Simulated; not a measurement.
# Lu2Br2O2, LDA with spin-orbit coupling: a self-consistent calculation at fixed positions

Program: an electronic-structure code (development build), plane waves with its own PAW datasets. The cell is strained, with displaced atoms. It was generated, and needn't be a real material.

## Input

Lengths are in Å, energies in eV and positions fractional. Keys for the starting density, mixing and convergence are left out.

```yaml
crystal:
  lattice:
    - [3.882299, -0.12677, -0.010536]
    - [-0.12677, 3.860383, 0.01463]
    - [-0.02338, 0.032465, 8.392439]
  atoms:
    - { symbol: Lu, position: [0.783177, 0.724836, 0.35378] }
    - { symbol: Lu, position: [0.289059, 0.238059, 0.625067] }
    - { symbol: Br, position: [0.27104, 0.243203, 0.178652] }
    - { symbol: Br, position: [0.730589, 0.76711, 0.810703] }
    - { symbol: O, position: [0.72398, 0.251999, 0.504203] }
    - { symbol: O, position: [0.238331, 0.751858, 0.494404] }
kpoints:
  mp_grid: { grid: [5, 5, 2], shift: [0.5, 0.5, 0.5] }
magnetization:
  noncollinear: true
  spin_orbit: true
scf:
  occupations: { method: gaussian, width: 0.0765 }
hamiltonian:
  pseudopotentials: { kind: paw_fr }
  xc: lda
basis:
  ecutwfc: 420
```

## Result

- Free energy: -35529.1686 eV per cell, -5921.5281 eV per atom (its zero depends on the PAW datasets)
- Energy extrapolated to zero smearing: -35529.1686 eV per cell
- Valence electrons: 76
- k-points at the start of the run: 25
- Spin: spinor wavefunctions, with every site's spin moment under 0.01 μB

Electrons near each atom are the smooth valence density's integral over a sphere (radii in Å: Lu 1.40, Br 1.40, O 0.95). The spheres may overlap, only waves up to 11 Å⁻¹ are summed, and the values aren't ionic charges.

| Atom | Electrons |
|---|---|
| Lu 1 | 22.93 |
| Lu 2 | 23.16 |
| Br 3 | 6.08 |
| Br 4 | 6.08 |
| O 5 | 5.75 |
| O 6 | 5.72 |

Long-wave Fourier components of the smooth valence density, as its integral over the cell times exp(-iG·r), in electrons:

| h k l | d, Å | Re | Im |
|---|---|---|---|
| 0 0 1 | 8.392 | -37.4 | -1.87 |
| 0 0 2 | 4.196 | -0.60 | -0.99 |
| 1 0 0 | 3.876 | -2.25 | 0.09 |
| 0 1 0 | 3.854 | -0.98 | -0.21 |
| 1 0 -1 | 3.526 | -19.2 | 7.85 |
| 0 1 1 | 3.512 | 22.3 | 5.31 |
| 1 0 1 | 3.512 | 21.1 | -4.71 |
| 0 1 -1 | 3.493 | -20.2 | -1.79 |
| 1 0 -2 | 2.854 | 34.4 | -12.1 |
| 0 1 2 | 2.849 | -36.5 | -8.25 |
| 1 0 2 | 2.840 | -35.9 | 2.89 |
| 0 1 -2 | 2.828 | 37.1 | -0.90 |
| 1 -1 0 | 2.827 | 27.5 | -12.2 |
| 0 0 3 | 2.797 | 13.9 | 4.92 |

This state isn't known to be the ground state.
